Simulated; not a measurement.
# Si2LuPt2, PBE0: a self-consistent calculation at fixed positions

Program: an electronic-structure code (development build), plane waves with its own PAW datasets. The cell is a known structure type with other elements put in, then strained and with its atoms displaced. It was generated, and needn't be a real material.

## Input

Lengths are in Å, energies in eV and positions fractional. Keys for the starting density, mixing and convergence are left out.

```yaml
crystal:
  lattice:
    - [0.003753, 4.203325, 0.02715]
    - [4.008185, 0.003753, -0.040421]
    - [2.055574, 2.07022, -5.009466]
  atoms:
    - { symbol: Si, position: [0.366244, 0.346237, 0.272475] }
    - { symbol: Si, position: [0.661703, 0.627553, 0.726916] }
    - { symbol: Lu, position: [0.020932, 0.998122, 0.989561] }
    - { symbol: Pt, position: [0.753912, 0.252726, 0.492959] }
    - { symbol: Pt, position: [0.260048, 0.751424, 0.498011] }
kpoints:
  mp_grid: { grid: [3, 3, 2], shift: [0, 0, 0] }
magnetization:
  spin_polarized: false
scf:
  occupations: { method: fermi_dirac }
hamiltonian:
  pseudopotentials: { kind: paw }
  xc: pbe0
basis:
  ecutwfc: 420
```

## Result

The hybrid ran on the mesh above. Its free energy and density were then corrected to a 5×5×4 mesh, by adding the change that a PBE run showed between the two meshes.

- Free energy: -41052.0512 eV per cell, -8210.4102 eV per atom (its zero depends on the PAW datasets)
- Valence electrons: 69
- k-points at the start of the run: 10
- Spin: not polarised

Electrons near each atom are the smooth valence density's integral over a sphere (radii in Å: Si 1.40, Lu 1.40, Pt 1.40). The spheres may overlap, only waves up to 11 Å⁻¹ are summed, and the values aren't ionic charges.

| Atom | Electrons |
|---|---|
| Si 1 | 4.11 |
| Si 2 | 4.02 |
| Lu 3 | 22.71 |
| Pt 4 | 17.50 |
| Pt 5 | 17.53 |

Long-wave Fourier components of the smooth valence density, as its integral over the cell times exp(-iG·r), in electrons:

| h k l | d, Å | Re | Im |
|---|---|---|---|
| 0 0 1 | 5.002 | -9.16 | 0.55 |
| 1 0 0 | 3.893 | 16.6 | -2.34 |
| 1 0 1 | 3.857 | 17.7 | -1.07 |
| 0 1 1 | 3.746 | 16.4 | 1.27 |
| 0 1 0 | 3.695 | 16.7 | 0.04 |
| 1 1 1 | 2.903 | -2.52 | -0.30 |
| 1 -1 0 | 2.897 | -2.70 | -2.11 |
| 1 0 -1 | 2.629 | 16.7 | -3.21 |
| 1 0 2 | 2.596 | 15.7 | -0.11 |
| 0 1 2 | 2.589 | 16.9 | 2.34 |
| 0 1 -1 | 2.538 | 16.6 | -0.75 |
| 1 -1 -1 | 2.533 | 32.9 | -4.18 |
| 1 1 2 | 2.517 | 33.2 | 0.17 |
| 1 1 0 | 2.505 | 32.7 | -2.84 |

This state isn't known to be the ground state.
